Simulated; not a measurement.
# Be4C2, r2SCAN: a self-consistent calculation at fixed positions

Program: an electronic-structure code (development build), plane waves with its own PAW datasets. The cell is a known structure type with other elements put in, at an estimated volume, with no exact symmetry. It was generated, and needn't be a real material.

## Input

Lengths are in Å, energies in eV and positions fractional. Keys for the starting density, mixing and convergence are left out.

```yaml
crystal:
  lattice:
    - [-4.34597907, 2.09149406, 2.09422122]
    - [2.18933852, 0.00984691, 2.11707228]
    - [2.21537776, 2.19246183, -0.01619133]
  atoms:
    - { symbol: Be, position: [0.133562, 0.401299, 0.373968] }
    - { symbol: Be, position: [0.622244, 0.896827, 0.852509] }
    - { symbol: Be, position: [0.374382, 0.124047, 0.106799] }
    - { symbol: Be, position: [0.862452, 0.61318, 0.650076] }
    - { symbol: C, position: [0.997538, 0.011365, 0.990637] }
    - { symbol: C, position: [0.511165, 0.532413, 0.486669] }
kpoints:
  mp_grid: { grid: [4, 7, 7], shift: [0.5, 0.5, 0.5] }
magnetization:
  spin_polarized: false
scf:
  occupations: { method: fermi_dirac, width: 0.0335 }
  lower_state_search: "off"
hamiltonian:
  pseudopotentials: { kind: paw }
  xc: r2scan
basis:
  ecutwfc: 500
```

## Result

- Free energy: -878.1366 eV per cell, -146.3561 eV per atom (its zero depends on the PAW datasets)
- Energy extrapolated to zero smearing: -878.1366 eV per cell
- Valence electrons: 16
- k-points at the start of the run: 98
- Spin: not polarised

Electrons near each atom are the smooth valence density's integral over a sphere (radii in Å: Be 1.31, C 1.06). The spheres may overlap, only waves up to 11 Å⁻¹ are summed, and the values aren't ionic charges.

| Atom | Electrons |
|---|---|
| Be 1 | 3.12 |
| Be 2 | 3.30 |
| Be 3 | 3.16 |
| Be 4 | 3.32 |
| C 5 | 4.20 |
| C 6 | 4.28 |

Long-wave Fourier components of the smooth valence density, as the integral over the cell of the density times exp(-iG·r), in electrons:

| h k l | d, Å | Re | Im |
|---|---|---|---|
| 1 0 0 | 4.905 | -0.10 | 0.30 |
| 1 -1 -1 | 2.643 | -0.06 | -0.18 |
| 0 0 1 | 2.637 | 0.03 | 0.09 |
| 0 1 0 | 2.571 | 0.01 | 0.28 |
| 1 0 -1 | 2.522 | 4.24 | -0.41 |
| 0 1 1 | 2.496 | 4.12 | -0.28 |
| 1 -1 0 | 2.483 | 3.88 | 0.44 |
| 2 0 0 | 2.453 | 3.80 | -0.23 |
| 2 -1 -1 | 2.187 | 2.40 | -0.02 |
| 1 0 1 | 2.164 | 2.36 | 0.11 |
| 1 1 0 | 2.115 | 2.24 | -0.48 |
| 2 0 -1 | 1.985 | 0.05 | 0.30 |
| 2 -1 0 | 1.976 | -0.02 | 0.04 |
| 1 1 1 | 1.958 | -0.01 | 0.22 |

This state isn't known to be the ground state.
